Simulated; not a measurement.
# F6Sr2Mn, PBE +U: a self-consistent calculation at fixed positions

Program: an electronic-structure code (development build), plane waves with its own PAW datasets. The cell is a known structure type with other elements put in, at an estimated volume. It was generated, and needn't be a real material.

## Input

Lengths are in Å, energies in eV and positions fractional. Keys for the starting density, mixing and convergence are left out.

```yaml
crystal:
  lattice:
    - [5.551651, 0.0, 0.0]
    - [-2.775825, 4.807874, 0.0]
    - [0.0, 0.0, 5.194918]
  atoms:
    - { symbol: F, position: [0.333, 0.0, 0.24] }
    - { symbol: F, position: [0.0, 0.333, 0.24] }
    - { symbol: F, position: [0.667, 0.667, 0.24] }
    - { symbol: F, position: [0.0, 0.667, 0.76] }
    - { symbol: F, position: [0.667, 0.0, 0.76] }
    - { symbol: F, position: [0.333, 0.333, 0.76] }
    - { symbol: Sr, position: [0.3333, 0.6667, 0.5] }
    - { symbol: Sr, position: [0.6667, 0.3333, 0.5] }
    - { symbol: Mn, position: [0.0, 0.0, 0.0], spin: 5.85 }
kpoints:
  mp_grid: { grid: [4, 4, 4], shift: [0.0, 0.0, 0.0] }
magnetization:
  spin_polarized: true
scf:
  occupations: { method: gaussian, width: 0.0686 }
hamiltonian:
  pseudopotentials: { kind: paw }
  xc: pbe
  hubbard:
    projectors: all-electron-ortho-atomic
    sites:
      - { species: Mn, l: d, u_eff: 6.34 }
      - { species: F, l: p, u_eff: 0.0 }
    v: [{ species: [Mn, F], l: [d, p], v: 1.53, r_cut: 2.676 }]
total_charge: -1
basis:
  ecutwfc: 420
```

## Result

- Free energy: -15838.2294 eV per cell, -1759.8033 eV per atom (its zero depends on the PAW datasets)
- Energy extrapolated to zero smearing: -15838.2274 eV per cell
- Valence electrons: 78
- k-points at the start of the run: 24
- Spin: collinear
- Total spin moment of the cell: about 5.3 μB

Electrons near each atom are the smooth valence density's integral over a sphere (radii in Å: F 0.96, Sr 1.40, Mn 1.40). The spheres may overlap, only waves up to 11 Å⁻¹ are summed, and the values aren't ionic charges. The spin moments are the program's own, from other spheres that don't overlap.

| Atom | Electrons | Spin moment, μB |
|---|---|---|
| F 1 | 6.76 | 0.03 |
| F 2 | 6.76 | 0.03 |
| F 3 | 6.76 | 0.03 |
| F 4 | 6.76 | 0.03 |
| F 5 | 6.76 | 0.03 |
| F 6 | 6.76 | 0.03 |
| Sr 7 | 8.38 | 0.01 |
| Sr 8 | 8.38 | 0.01 |
| Mn 9 | 13.87 | 4.40 |

Long-wave Fourier components of the smooth valence density, as its integral over the cell times exp(-iG·r), in electrons:

| h k l | d, Å | Re | Im |
|---|---|---|---|
| 0 0 1 | 5.195 | 0.70 | 0.00 |
| 0 1 0 | 4.808 | 5.62 | 0.00 |
| 1 0 0 | 4.808 | 5.62 | 0.00 |
| 1 -1 0 | 4.808 | 5.61 | 0.00 |
| 0 1 1 | 3.529 | 16.7 | 0.00 |
| 0 1 -1 | 3.529 | 16.7 | 0.00 |
| 1 0 1 | 3.529 | 16.7 | 0.00 |
| 1 0 -1 | 3.529 | 16.7 | 0.00 |
| 1 -1 1 | 3.529 | 16.7 | 0.00 |
| 1 -1 -1 | 3.529 | 16.7 | 0.00 |
| 1 1 0 | 2.776 | 2.52 | 0.00 |
| 1 -2 0 | 2.776 | 2.52 | 0.00 |
| 2 -1 0 | 2.776 | 2.52 | 0.00 |
| 0 0 2 | 2.598 | -12.9 | 0.00 |

This state isn't known to be the ground state.
